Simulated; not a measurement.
# Sb2Os4, PBE with spin-orbit coupling: a self-consistent calculation at fixed positions

Program: an electronic-structure code (development build), plane waves with its own PAW datasets. The cell is a known structure type with other elements put in, at an estimated volume. It was generated, and needn't be a real material.

## Input

Lengths are in Å, energies in eV and positions fractional. Keys for the starting density, mixing and convergence are left out.

```yaml
crystal:
  lattice:
    - [5.2093209, 0.0, 0.0]
    - [0.0, 5.2093209, 0.0]
    - [0.0, 0.0, 3.3832173]
  atoms:
    - { symbol: Sb, position: [0.0, 0.0, 0.0] }
    - { symbol: Sb, position: [0.5, 0.5, 0.5] }
    - { symbol: Os, position: [0.30604, 0.30604, 0.0], spin: 2, spin_axis: [0.0, 0.0, 1.0] }
    - { symbol: Os, position: [0.19396, 0.80604, 0.5], spin: 2, spin_axis: [0.0, 0.0, 1.0] }
    - { symbol: Os, position: [0.69396, 0.69396, 0.0], spin: 2, spin_axis: [0.0, 0.0, 1.0] }
    - { symbol: Os, position: [0.80604, 0.19396, 0.5], spin: 2, spin_axis: [0.0, 0.0, 1.0] }
kpoints:
  mp_grid: { grid: [4, 4, 5], shift: [0.0, 0.0, 0.0] }
magnetization:
  noncollinear: true
  spin_orbit: true
scf:
  occupations: { method: fermi_dirac }
hamiltonian:
  pseudopotentials: { kind: paw_fr }
  xc: pbe
basis:
  ecutwfc: 420
```

## Result

- Free energy: -58603.2313 eV per cell, -9767.2052 eV per atom (its zero depends on the PAW datasets)
- Energy extrapolated to zero smearing: -58603.1278 eV per cell
- Valence electrons: 94
- k-points at the start of the run: 18
- Spin: spinor wavefunctions, with every site's spin moment under 0.01 μB

Electrons near each atom are the smooth valence density's integral over a sphere (radii in Å: Sb 1.40, Os 1.40). The spheres may overlap, only waves up to 11 Å⁻¹ are summed, and the values aren't ionic charges.

| Atom | Electrons |
|---|---|
| Sb 1 | 15.59 |
| Sb 2 | 15.59 |
| Os 3 | 15.70 |
| Os 4 | 15.70 |
| Os 5 | 15.70 |
| Os 6 | 15.70 |

Long-wave Fourier components of the smooth valence density, as its integral over the cell times exp(-iG·r), in electrons:

| h k l | d, Å | Re | Im |
|---|---|---|---|
| 1 1 0 | 3.683 | 25.8 | 0.00 |
| 1 -1 0 | 3.683 | 25.8 | 0.00 |
| 0 1 1 | 2.837 | 5.04 | 0.00 |
| 0 1 -1 | 2.837 | 5.04 | 0.00 |
| 1 0 1 | 2.837 | 5.04 | 0.00 |
| 1 0 -1 | 2.837 | 5.04 | 0.00 |
| 0 2 0 | 2.605 | -7.95 | 0.00 |
| 2 0 0 | 2.605 | -7.95 | 0.00 |
| 1 1 1 | 2.492 | -25.9 | 0.00 |
| 1 1 -1 | 2.492 | -25.9 | 0.00 |
| 1 -1 1 | 2.492 | 25.9 | 0.00 |
| 1 -1 -1 | 2.492 | 25.9 | 0.00 |
| 1 2 0 | 2.330 | 16.3 | 0.00 |
| 1 -2 0 | 2.330 | -16.3 | 0.00 |

This state isn't known to be the ground state.
